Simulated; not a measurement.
# Ag2Si2Tb, LDA: a self-consistent calculation at fixed positions

Program: an electronic-structure code (development build), plane waves with its own PAW datasets. The cell is a known structure type with other elements put in, then strained and with its atoms displaced. It was generated, and needn't be a real material.

## Input

Lengths are in Å, energies in eV and positions fractional. Keys for the starting density, mixing and convergence are left out.

```yaml
crystal:
  lattice:
    - [0.013069, 4.178473, 0.206334]
    - [4.284639, 0.013069, -0.025622]
    - [2.180591, 1.840195, -4.950448]
  atoms:
    - { symbol: Ag, position: [0.758588, 0.241995, 0.514876] }
    - { symbol: Ag, position: [0.196297, 0.741883, 0.501505] }
    - { symbol: Si, position: [0.359718, 0.425685, 0.258688] }
    - { symbol: Si, position: [0.630237, 0.592745, 0.7483] }
    - { symbol: Tb, position: [0.034385, 0.001234, 0.000704] }
kpoints:
  mp_grid: { grid: [5, 5, 4], shift: [0.0, 0.0, 0.0] }
magnetization:
  spin_polarized: false
scf:
  occupations: { method: tetrahedron }
  lower_state_search: "off"
hamiltonian:
  pseudopotentials: { kind: paw }
  xc: lda
basis:
  ecutwfc: 420
```

## Result

- Free energy: -25863.1918 eV per cell, -5172.6384 eV per atom (its zero depends on the PAW datasets)
- Valence electrons: 65
- k-points at the start of the run: 51
- Spin: not polarised

Electrons near each atom are the smooth valence density's integral over a sphere (radii in Å: Ag 1.40, Si 1.40, Tb 1.40). The spheres may overlap, only waves up to 11 Å⁻¹ are summed, and the values aren't ionic charges.

| Atom | Electrons |
|---|---|
| Ag 1 | 18.49 |
| Ag 2 | 18.55 |
| Si 3 | 3.61 |
| Si 4 | 3.62 |
| Tb 5 | 16.89 |

Long-wave Fourier components of the smooth valence density, as its integral over the cell times exp(-iG·r), in electrons:

| h k l | d, Å | Re | Im |
|---|---|---|---|
| 0 0 1 | 5.022 | -17.0 | 1.60 |
| 1 0 0 | 3.989 | 16.8 | -2.29 |
| 0 1 1 | 3.959 | 13.4 | -0.01 |
| 0 1 0 | 3.923 | 10.5 | 0.09 |
| 1 0 1 | 3.716 | 3.78 | -3.61 |
| 1 1 1 | 2.996 | -10.8 | -6.19 |
| 1 -1 0 | 2.975 | -11.3 | -4.46 |
| 1 0 -1 | 2.746 | 8.36 | -2.92 |
| 1 -1 -1 | 2.655 | 32.1 | 1.00 |
| 0 1 2 | 2.654 | 9.86 | -0.20 |
| 1 1 0 | 2.647 | 32.4 | 1.96 |
| 0 1 -1 | 2.622 | 10.1 | -0.16 |
| 0 0 2 | 2.511 | 30.2 | -2.25 |
| 1 1 2 | 2.505 | 30.0 | -0.41 |

This state isn't known to be the ground state.
